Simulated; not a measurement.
# Tl16Pb4, a composed functional: a self-consistent calculation at fixed positions

Program: an electronic-structure code (development build), plane waves with its own PAW datasets. The cell is disordered. It was generated, and needn't be a real material.

## Input

Lengths are in Å, energies in eV and positions fractional. Keys for the starting density, mixing and convergence are left out.

```yaml
crystal:
  lattice:
    - [8.76002, -0.943668, 0.084258]
    - [-0.160683, 8.286186, 1.308949]
    - [-0.121187, 1.297242, 9.834904]
  atoms:
    - { symbol: Tl, position: [0.70787, 0.65865, 0.027271] }
    - { symbol: Tl, position: [0.382321, 0.273495, 0.5651] }
    - { symbol: Tl, position: [0.406268, 0.840158, 0.158274] }
    - { symbol: Tl, position: [0.775109, 0.887598, 0.294701] }
    - { symbol: Tl, position: [0.477096, 0.334024, 0.216987] }
    - { symbol: Tl, position: [0.716743, 0.475651, 0.427906] }
    - { symbol: Tl, position: [0.363646, 0.601777, 0.683341] }
    - { symbol: Tl, position: [0.782482, 0.071261, 0.951438] }
    - { symbol: Tl, position: [0.790659, 0.087502, 0.593008] }
    - { symbol: Tl, position: [0.474382, 0.266311, 0.905771] }
    - { symbol: Tl, position: [0.11199, 0.92033, 0.574944] }
    - { symbol: Tl, position: [0.174095, 0.489695, 0.294836] }
    - { symbol: Tl, position: [0.747156, 0.616101, 0.708302] }
    - { symbol: Tl, position: [0.127849, 0.060342, 0.189984] }
    - { symbol: Tl, position: [0.137767, 0.078995, 0.845844] }
    - { symbol: Tl, position: [0.47125, 0.915973, 0.816047] }
    - { symbol: Pb, position: [0.471507, 0.962554, 0.448903] }
    - { symbol: Pb, position: [0.029016, 0.416646, 0.616849] }
    - { symbol: Pb, position: [0.852218, 0.302191, 0.200232] }
    - { symbol: Pb, position: [0.13689, 0.464868, 0.966938] }
kpoints:
  mp_grid: { grid: [2, 3, 2], shift: [0.5, 0.0, 0.5] }
magnetization:
  spin_polarized: false
scf:
  occupations: { method: fermi_dirac }
  lower_state_search: "off"
hamiltonian:
  pseudopotentials: { kind: paw }
  xc: { exchange: { rpw86: 0.44, rpbe: 0.56 }, correlation: pbe }
basis:
  ecutwfc: 420
```

## Result

- Free energy: -231628.4854 eV per cell, -11581.4243 eV per atom (its zero depends on the PAW datasets)
- Energy extrapolated to zero smearing: -231628.3107 eV per cell
- Valence electrons: 264
- k-points at the start of the run: 6
- Spin: not polarised

Electrons near each atom are the smooth valence density's integral over a sphere (radii in Å: Tl 1.40, Pb 1.40). The spheres may overlap, only waves up to 11 Å⁻¹ are summed, and the values aren't ionic charges.

| Atom | Electrons |
|---|---|
| Tl 1 | 11.21 |
| Tl 2 | 11.25 |
| Tl 3 | 11.21 |
| Tl 4 | 11.23 |
| Tl 5 | 11.24 |
| Tl 6 | 11.24 |
| Tl 7 | 11.25 |
| Tl 8 | 11.23 |
| Tl 9 | 11.22 |
| Tl 10 | 11.23 |
| Tl 11 | 11.19 |
| Tl 12 | 11.22 |
| Tl 13 | 11.19 |
| Tl 14 | 11.22 |
| Tl 15 | 11.23 |
| Tl 16 | 11.24 |
| Pb 17 | 11.97 |
| Pb 18 | 11.95 |
| Pb 19 | 11.96 |
| Pb 20 | 11.91 |

Long-wave Fourier components of the smooth valence density, as its integral over the cell times exp(-iG·r), in electrons:

| h k l | d, Å | Re | Im |
|---|---|---|---|
| 0 0 1 | 9.511 | -4.14 | 2.21 |
| 1 0 0 | 8.742 | -13.7 | 0.61 |
| 0 1 0 | 7.983 | 5.73 | -21.4 |
| 0 1 1 | 7.205 | -1.55 | -0.74 |
| 1 0 1 | 6.499 | 7.55 | -1.87 |
| 1 0 -1 | 6.375 | -10.5 | 1.29 |
| 1 -1 0 | 6.296 | 1.90 | 12.7 |
| 1 -1 -1 | 5.846 | 7.09 | 5.66 |
| 1 1 0 | 5.562 | -14.4 | -11.2 |
| 0 1 -1 | 5.405 | 7.64 | -4.33 |
| 1 1 1 | 5.313 | -3.25 | -7.35 |
| 1 -1 1 | 4.805 | 7.52 | 14.1 |
| 0 0 2 | 4.755 | -7.95 | -16.1 |
| 0 1 2 | 4.717 | 6.96 | 3.43 |

This state isn't known to be the ground state.
